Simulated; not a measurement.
# Bi2Li2F8, PBE: a self-consistent calculation at fixed positions

Program: an electronic-structure code (development build), plane waves with its own PAW datasets. The cell is disordered. It was generated, and needn't be a real material.

## Input

Lengths are in Å, energies in eV and positions fractional. Keys for the starting density, mixing and convergence are left out.

```yaml
crystal:
  lattice:
    - [6.221331, 1.203272, 1.048378]
    - [-0.013095, 5.606715, 0.55114]
    - [0.414889, -0.099313, 5.089061]
  atoms:
    - { symbol: Bi, position: [0.732165, 0.735311, 0.905683] }
    - { symbol: Bi, position: [0.661011, 0.389306, 0.457533] }
    - { symbol: Li, position: [0.110403, 0.566771, 0.272997] }
    - { symbol: Li, position: [0.364075, 0.061728, 0.313965] }
    - { symbol: F, position: [0.804957, 0.940084, 0.309802] }
    - { symbol: F, position: [0.15517, 0.157094, 0.775741] }
    - { symbol: F, position: [0.543095, 0.356667, 0.00361] }
    - { symbol: F, position: [0.449161, 0.11984, 0.820858] }
    - { symbol: F, position: [0.85844, 0.266898, 0.964557] }
    - { symbol: F, position: [0.067115, 0.898756, 0.617702] }
    - { symbol: F, position: [0.27766, 0.508357, 0.787366] }
    - { symbol: F, position: [0.276245, 0.862709, 0.950165] }
kpoints:
  mp_grid: { grid: [3, 3, 4], shift: [0.0, 0.5, 0.5] }
magnetization:
  spin_polarized: false
scf:
  occupations: { method: fermi_dirac }
  lower_state_search: "off"
hamiltonian:
  pseudopotentials: { kind: paw }
  xc: pbe
basis:
  ecutwfc: 420
```

## Result

- Free energy: -31657.9199 eV per cell, -2638.1600 eV per atom (its zero depends on the PAW datasets)
- Energy extrapolated to zero smearing: -31657.7808 eV per cell
- Valence electrons: 92
- k-points at the start of the run: 18
- Spin: not polarised

Electrons near each atom are the smooth valence density's integral over a sphere (radii in Å: Bi 1.40, Li 1.40, F 0.96). The spheres may overlap, only waves up to 11 Å⁻¹ are summed, and the values aren't ionic charges.

| Atom | Electrons |
|---|---|
| Bi 1 | 12.44 |
| Bi 2 | 12.48 |
| Li 3 | 2.25 |
| Li 4 | 2.31 |
| F 5 | 6.61 |
| F 6 | 6.49 |
| F 7 | 6.62 |
| F 8 | 6.59 |
| F 9 | 6.58 |
| F 10 | 6.58 |
| F 11 | 6.56 |
| F 12 | 6.56 |

Long-wave Fourier components of the smooth valence density, as the integral over the cell of the density times exp(-iG·r), in electrons:

| h k l | d, Å | Re | Im |
|---|---|---|---|
| 1 0 0 | 6.128 | -6.29 | 9.04 |
| 0 1 0 | 5.517 | 2.65 | -5.49 |
| 0 0 1 | 4.958 | 14.3 | 19.2 |
| 1 1 0 | 4.546 | 9.94 | 0.60 |
| 1 0 1 | 4.371 | 9.05 | -1.93 |
| 1 -1 0 | 3.764 | 8.66 | -16.0 |
| 0 1 1 | 3.748 | 1.54 | 3.57 |
| 1 1 1 | 3.733 | -3.63 | -10.2 |
| 0 1 -1 | 3.631 | -0.66 | -0.34 |
| 1 0 -1 | 3.486 | -20.0 | -2.05 |
| 1 -1 1 | 3.184 | 0.64 | 11.8 |
| 1 1 -1 | 3.066 | -12.8 | -1.06 |
| 2 0 0 | 3.064 | -16.3 | -5.18 |
| 2 1 0 | 2.921 | 2.51 | -3.94 |

This state isn't known to be the ground state.
